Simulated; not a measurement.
# Eu2Si4Al4, PBE +U: a self-consistent calculation at fixed positions

Program: an electronic-structure code (development build), plane waves with its own PAW datasets. The cell matches entry 1519097 of the Crystallography Open Database, at 0.962 times its volume per atom.

## Input

Lengths are in Å, energies in eV and positions fractional. Keys for the starting density, mixing and convergence are left out.

```yaml
crystal:
  lattice:
    - [2.06345359, 3.57400427, 0.0]
    - [6.19036077, -3.57400427, 0.0]
    - [0.0, 0.0, 7.16508472]
  atoms:
    - { symbol: Eu, position: [0.0, 0.0, 0.0] }
    - { symbol: Eu, position: [0.5, 0.5, 0.0] }
    - { symbol: Si, position: [0.0, 0.33333, 0.2617] }
    - { symbol: Si, position: [0.5, 0.83333, 0.2617] }
    - { symbol: Si, position: [0.0, 0.66667, 0.7383] }
    - { symbol: Si, position: [0.5, 0.16667, 0.7383] }
    - { symbol: Al, position: [0.0, 0.33333, 0.6298] }
    - { symbol: Al, position: [0.5, 0.83333, 0.6298] }
    - { symbol: Al, position: [0.0, 0.66667, 0.3702] }
    - { symbol: Al, position: [0.5, 0.16667, 0.3702] }
kpoints:
  mp_grid: { grid: [4, 3, 3], shift: [0.5, 0.0, 0.0] }
magnetization:
  spin_polarized: true
scf:
  occupations: { method: fermi_dirac }
hamiltonian:
  pseudopotentials: { kind: paw }
  xc: pbe
  hubbard:
    projectors: all-electron-ortho-atomic
    sites: [{ species: Eu, l: f, u_eff: 6.71 }]
basis:
  ecutwfc: 420
```

## Result

- Free energy: -22228.8390 eV per cell, -2222.8839 eV per atom (its zero depends on the PAW datasets)
- Energy extrapolated to zero smearing: -22228.8125 eV per cell
- Valence electrons: 62
- k-points at the start of the run: 10
- Spin: collinear
- Total spin moment of the cell: about 14.1 μB

Electrons near each atom are the smooth valence density's integral over a sphere (radii in Å: Eu 1.40, Si 1.40, Al 1.40). The spheres may overlap, only waves up to 11 Å⁻¹ are summed, and the values aren't ionic charges. The spin moments are the program's own, from other spheres that don't overlap.

| Atom | Electrons | Spin moment, μB |
|---|---|---|
| Eu 1 | 14.93 | 6.88 |
| Eu 2 | 14.93 | 6.88 |
| Si 3 | 3.48 | -0.02 |
| Si 4 | 3.48 | -0.02 |
| Si 5 | 3.48 | -0.02 |
| Si 6 | 3.48 | -0.02 |
| Al 7 | 2.15 | -0.01 |
| Al 8 | 2.15 | -0.01 |
| Al 9 | 2.15 | -0.01 |
| Al 10 | 2.15 | -0.01 |

Long-wave Fourier components of the smooth valence density, as its integral over the cell times exp(-iG·r), in electrons:

| h k l | d, Å | Re | Im |
|---|---|---|---|
| 0 0 1 | 7.165 | 23.0 | 0.00 |
| 0 0 2 | 3.583 | 15.4 | 0.00 |
| 0 2 0 | 3.574 | 17.2 | 0.00 |
| 1 1 0 | 3.574 | 17.2 | 0.00 |
| 1 -1 0 | 3.574 | 17.2 | 0.00 |
| 0 2 1 | 3.198 | 24.7 | 0.00 |
| 0 2 -1 | 3.198 | 18.7 | 0.00 |
| 1 1 1 | 3.198 | 18.7 | 0.00 |
| 1 1 -1 | 3.198 | 24.7 | 0.00 |
| 1 -1 1 | 3.198 | 24.7 | 0.00 |
| 1 -1 -1 | 3.198 | 18.7 | 0.00 |
| 0 2 2 | 2.530 | 18.0 | 0.00 |
| 0 2 -2 | 2.530 | 17.6 | 0.00 |
| 1 1 2 | 2.530 | 17.6 | 0.00 |

This state isn't known to be the ground state.
